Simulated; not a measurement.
# WC2O5, a composed functional: a self-consistent calculation at fixed positions

Program: an electronic-structure code (development build), plane waves with its own PAW datasets. The system is an isolated atom, molecule or cluster in a periodic box.

## Input

Lengths are in Å, energies in eV and positions fractional. Keys for the starting density, mixing and convergence are left out.

```yaml
crystal:
  lattice:
    - [14.664642, 0.0, 0.0]
    - [0.0, 14.664642, 0.0]
    - [0.0, 0.0, 14.664642]
  atoms:
    - { symbol: W, position: [0.5, 0.5, 0.5] }
    - { symbol: C, position: [0.653930954, 0.5, 0.5] }
    - { symbol: O, position: [0.732350868, 0.5, 0.5] }
    - { symbol: C, position: [0.423034523, 0.633308116, 0.5] }
    - { symbol: O, position: [0.383824566, 0.701221754, 0.5] }
    - { symbol: O, position: [0.427413257, 0.374276073, 0.5] }
    - { symbol: O, position: [0.5, 0.5, 0.645173486] }
    - { symbol: O, position: [0.5, 0.5, 0.354826514] }
kpoints:
  mp_grid: { grid: [1, 1, 1], shift: [0.0, 0.0, 0.0] }
magnetization:
  spin_polarized: false
scf:
  occupations: { method: fermi_dirac }
  lower_state_search: "off"
hamiltonian:
  pseudopotentials: { kind: paw }
  xc: { exchange: r2scan, correlation: pbe }
basis:
  ecutwfc: 500
```

## Result

- Free energy: -13727.7535 eV per cell, -1715.9692 eV per atom (its zero depends on the PAW datasets)
- Energy extrapolated to zero smearing: -13727.7115 eV per cell
- Valence electrons: 52
- k-points at the start of the run: 1
- Spin: not polarised

Electrons near each atom are the smooth valence density's integral over a sphere (radii in Å: W 1.40, C 1.06, O 0.95). The spheres may overlap, only waves up to 11 Å⁻¹ are summed, and the values aren't ionic charges.

| Atom | Electrons |
|---|---|
| W 1 | 11.99 |
| C 2 | 4.70 |
| O 3 | 5.96 |
| C 4 | 4.70 |
| O 5 | 5.96 |
| O 6 | 5.35 |
| O 7 | 5.37 |
| O 8 | 5.37 |

Long-wave Fourier components of the smooth valence density, as its integral over the cell times exp(-iG·r), in electrons:

| h k l | d, Å | Re | Im |
|---|---|---|---|
| 0 0 1 | 14.665 | -46.0 | 0.00 |
| 0 1 0 | 14.665 | -43.7 | 3.97 |
| 1 0 0 | 14.665 | -41.5 | 0.52 |
| 0 1 1 | 10.370 | 38.0 | -3.89 |
| 0 1 -1 | 10.370 | 38.0 | -3.89 |
| 1 0 1 | 10.370 | 35.8 | -0.50 |
| 1 0 -1 | 10.370 | 35.8 | -0.50 |
| 1 1 0 | 10.370 | 37.9 | -7.20 |
| 1 -1 0 | 10.370 | 31.9 | -1.96 |
| 1 1 1 | 8.467 | -32.4 | 7.04 |
| 1 1 -1 | 8.467 | -32.4 | 7.04 |
| 1 -1 1 | 8.467 | -26.5 | 1.94 |
| 1 -1 -1 | 8.467 | -26.5 | 1.94 |
| 0 0 2 | 7.332 | 32.8 | 0.00 |

This state isn't known to be the ground state.
